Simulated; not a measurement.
# O4S2Sc4, PBE: a self-consistent calculation at fixed positions

Program: an electronic-structure code (development build), plane waves with its own PAW datasets. The cell is strained, with displaced atoms. It was generated, and needn't be a real material.

## Input

Lengths are in Å, energies in eV and positions fractional. Keys for the starting density, mixing and convergence are left out.

```yaml
crystal:
  lattice:
    - [1.696036, 3.042026, -0.002221]
    - [-1.748574, 3.072359, 0.024953]
    - [-0.096654, 0.046683, 12.488809]
  atoms:
    - { symbol: O, position: [0.365053, 0.308879, 0.072935] }
    - { symbol: O, position: [0.602292, 0.686431, 0.551062] }
    - { symbol: O, position: [0.353391, 0.277916, 0.446397] }
    - { symbol: O, position: [0.651157, 0.644324, 0.934773] }
    - { symbol: S, position: [0.999208, 0.013711, 0.244086] }
    - { symbol: S, position: [0.007504, 0.026344, 0.755984] }
    - { symbol: Sc, position: [0.300605, 0.359362, 0.887245] }
    - { symbol: Sc, position: [0.689068, 0.627721, 0.38221] }
    - { symbol: Sc, position: [0.329618, 0.298082, 0.609932] }
    - { symbol: Sc, position: [0.697921, 0.636377, 0.113566] }
kpoints:
  mp_grid: { grid: [6, 6, 2], shift: [0.5, 0.5, 0.0] }
magnetization:
  spin_polarized: false
scf:
  occupations: { method: fermi_dirac }
  lower_state_search: "off"
hamiltonian:
  pseudopotentials: { kind: paw }
  xc: pbe
basis:
  ecutwfc: 420
```

## Result

- Free energy: -12636.0166 eV per cell, -1263.6017 eV per atom (its zero depends on the PAW datasets)
- Energy extrapolated to zero smearing: -12636.0166 eV per cell
- Valence electrons: 80
- k-points at the start of the run: 36
- Spin: not polarised

Electrons near each atom are the smooth valence density's integral over a sphere (radii in Å: O 0.95, S 1.32, Sc 1.40). The spheres may overlap, only waves up to 11 Å⁻¹ are summed, and the values aren't ionic charges.

| Atom | Electrons |
|---|---|
| O 1 | 5.75 |
| O 2 | 5.74 |
| O 3 | 5.74 |
| O 4 | 5.75 |
| S 5 | 5.58 |
| S 6 | 5.54 |
| Sc 7 | 9.94 |
| Sc 8 | 9.83 |
| Sc 9 | 9.94 |
| Sc 10 | 10.01 |

Long-wave Fourier components of the smooth valence density, as the integral over the cell of the density times exp(-iG·r), in electrons:

| h k l | d, Å | Re | Im |
|---|---|---|---|
| 0 0 1 | 12.487 | 0.02 | -0.78 |
| 0 0 2 | 6.244 | 11.6 | -0.10 |
| 0 0 3 | 4.162 | -3.81 | 0.34 |
| 0 0 4 | 3.122 | -18.4 | -0.91 |
| 1 1 0 | 3.057 | -15.9 | -3.66 |
| 0 1 0 | 3.023 | -16.2 | -3.28 |
| 1 0 0 | 2.979 | -16.1 | -0.43 |
| 1 1 1 | 2.974 | -5.99 | 1.18 |
| 1 1 -1 | 2.964 | 8.70 | 1.43 |
| 0 1 1 | 2.950 | 4.28 | 2.00 |
| 0 1 -1 | 2.927 | -9.98 | -0.24 |
| 1 0 -1 | 2.904 | -7.97 | 1.34 |
| 1 0 1 | 2.891 | 12.1 | 0.81 |
| 1 1 2 | 2.753 | -10.4 | 0.61 |

This state isn't known to be the ground state.
